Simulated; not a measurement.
# SeO2Yb2, a composed functional: a self-consistent calculation at fixed positions

Program: an electronic-structure code (development build), plane waves with its own PAW datasets. The cell matches entry 2310838 of the Crystallography Open Database, at 1.025 times its volume per atom.

## Input

Lengths are in Å, energies in eV and positions fractional. Keys for the starting density, mixing and convergence are left out.

```yaml
crystal:
  lattice:
    - [1.896108, 3.284154, 0.0]
    - [-1.896108, 3.284154, 0.0]
    - [0.0, 0.0, 6.752586]
  atoms:
    - { symbol: Se, position: [0.0, 0.0, 0.0] }
    - { symbol: O, position: [0.3333, 0.3334, 0.62] }
    - { symbol: O, position: [0.6667, 0.6666, 0.38] }
    - { symbol: Yb, position: [0.3333, 0.3334, 0.29], spin: 1.0 }
    - { symbol: Yb, position: [0.6667, 0.6666, 0.71], spin: -1.0 }
kpoints:
  mp_grid: { grid: [3, 3, 2], shift: [0, 0, 0] }
magnetization:
  spin_polarized: true
scf:
  occupations: { method: gaussian, width: 0.0162 }
hamiltonian:
  pseudopotentials: { kind: paw }
  xc: { preset: r2scan0, exx: 0.277 }
basis:
  ecutwfc: 500
```

## Result

The hybrid ran on the mesh above. Its free energy and density were then corrected to a 6×6×3 mesh, by adding the change that an r2SCAN run showed between the two meshes.

- Free energy: -34224.9680 eV per cell, -6844.9936 eV per atom (its zero depends on the PAW datasets)
- Valence electrons: 76
- k-points at the start of the run: 8
- Spin: collinear
- Total spin moment of the cell: about -0.2 μB

Electrons near each atom are the smooth valence density's integral over a sphere (radii in Å: Se 1.40, O 0.95, Yb 1.40). The spheres may overlap, only waves up to 11 Å⁻¹ are summed, and the values aren't ionic charges. The spin moments are the program's own, from other spheres that don't overlap.

| Atom | Electrons | Spin moment, μB |
|---|---|---|
| Se 1 | 15.32 | 0.00 |
| O 2 | 5.79 | 0.00 |
| O 3 | 5.79 | 0.00 |
| Yb 4 | 21.90 | 0.99 |
| Yb 5 | 21.90 | -0.99 |

Long-wave Fourier components of the smooth valence density, as the integral over the cell of the density times exp(-iG·r), in electrons:

| h k l | d, Å | Re | Im |
|---|---|---|---|
| 0 0 1 | 6.753 | -4.36 | 0.00 |
| 0 0 2 | 3.376 | -17.8 | 0.00 |
| 0 1 0 | 3.284 | -10.4 | 0.00 |
| 1 1 0 | 3.284 | -10.4 | 0.00 |
| 1 0 0 | 3.284 | -10.4 | 0.00 |
| 0 1 1 | 2.953 | -3.29 | 0.00 |
| 0 1 -1 | 2.953 | 39.8 | 0.00 |
| 1 1 1 | 2.953 | 39.8 | 0.00 |
| 1 1 -1 | 2.953 | -3.30 | 0.00 |
| 1 0 1 | 2.953 | -3.30 | 0.00 |
| 1 0 -1 | 2.953 | 39.8 | 0.00 |
| 0 1 2 | 2.354 | 25.8 | 0.00 |
| 0 1 -2 | 2.354 | 15.9 | 0.00 |
| 1 0 2 | 2.354 | 25.8 | 0.00 |

This state isn't known to be the ground state. The atoms' spin moments are those before the correction to the finer mesh.
